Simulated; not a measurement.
# LiCr2O6Cl, LDA +U: a self-consistent calculation at fixed positions

Program: an electronic-structure code (development build), plane waves with its own PAW datasets. The cell is a known structure type with other elements put in, at an estimated volume. It was generated, and needn't be a real material.

## Input

Lengths are in Å, energies in eV and positions fractional. Keys for the starting density, mixing and convergence are left out.

```yaml
crystal:
  lattice:
    - [5.06577719, 0.0, 0.0]
    - [-2.53288909, 4.38709559, 0.0]
    - [0.0, 0.0, 7.10862503]
  symmetry: { detect: false, time_reversal: true }
  atoms:
    - { symbol: Li, position: [0.0, 0.0, 0.0] }
    - { symbol: Cr, position: [0.3333, 0.6667, 0.0], spin: 3.0 }
    - { symbol: Cr, position: [0.6667, 0.3333, 0.0], spin: 3.0 }
    - { symbol: O, position: [0.0, 0.63615, 0.1334] }
    - { symbol: O, position: [0.36385, 0.36385, 0.1334] }
    - { symbol: O, position: [0.63615, 0.0, 0.1334] }
    - { symbol: O, position: [0.36385, 0.0, 0.8666] }
    - { symbol: O, position: [0.63615, 0.63615, 0.8666] }
    - { symbol: O, position: [0.0, 0.36385, 0.8666] }
    - { symbol: Cl, position: [0.0, 0.0, 0.5] }
kpoints:
  mp_grid: { grid: [4, 4, 3], shift: [0.0, 0.0, 0.5] }
magnetization:
  spin_polarized: true
scf:
  occupations: { method: fermi_dirac }
  lower_state_search: "off"
hamiltonian:
  pseudopotentials: { kind: paw }
  xc: lda
  hubbard:
    projectors: all-electron-ortho-atomic
    sites: [{ l: d, u_eff: 4.32, site: 1 }, { l: d, u_eff: 4.32, site: 2 }]
total_charge: 1
basis:
  ecutwfc: 420
```

## Result

- Free energy: -11211.4867 eV per cell, -1121.1487 eV per atom (its zero depends on the PAW datasets)
- Energy extrapolated to zero smearing: -11211.3728 eV per cell
- Valence electrons: 73
- k-points at the start of the run: 26
- Spin: collinear
- Total spin moment of the cell: about -1.0 μB

Electrons near each atom are the smooth valence density's integral over a sphere (radii in Å: Li 1.40, Cr 1.40, O 0.95, Cl 1.28). The spheres may overlap, only waves up to 11 Å⁻¹ are summed, and the values aren't ionic charges. The spin moments are the program's own, from other spheres that don't overlap.

| Atom | Electrons | Spin moment, μB |
|---|---|---|
| Li 1 | 3.43 | -0.01 |
| Cr 2 | 14.98 | 1.53 |
| Cr 3 | 14.98 | 1.53 |
| O 4 | 5.53 | -0.51 |
| O 5 | 5.53 | -0.51 |
| O 6 | 5.53 | -0.51 |
| O 7 | 5.53 | -0.51 |
| O 8 | 5.53 | -0.51 |
| O 9 | 5.53 | -0.51 |
| Cl 10 | 5.60 | -1.23 |

Long-wave Fourier components of the smooth valence density, as its integral over the cell times exp(-iG·r), in electrons:

| h k l | d, Å | Re | Im |
|---|---|---|---|
| 0 0 1 | 7.109 | 44.4 | 0.00 |
| 0 1 0 | 4.387 | -7.24 | 0.00 |
| 1 -1 0 | 4.387 | -7.26 | 0.00 |
| 1 0 0 | 4.387 | -7.24 | 0.00 |
| 0 1 1 | 3.733 | -14.5 | 0.00 |
| 0 1 -1 | 3.733 | -14.5 | 0.00 |
| 1 -1 1 | 3.733 | -14.5 | 0.00 |
| 1 -1 -1 | 3.733 | -14.5 | 0.00 |
| 1 0 1 | 3.733 | -14.5 | 0.00 |
| 1 0 -1 | 3.733 | -14.5 | 0.00 |
| 0 0 2 | 3.554 | 23.2 | 0.00 |
| 0 1 2 | 2.762 | -3.79 | 0.00 |
| 0 1 -2 | 2.762 | -3.79 | 0.00 |
| 1 -1 2 | 2.762 | -3.80 | 0.00 |

This state isn't known to be the ground state.
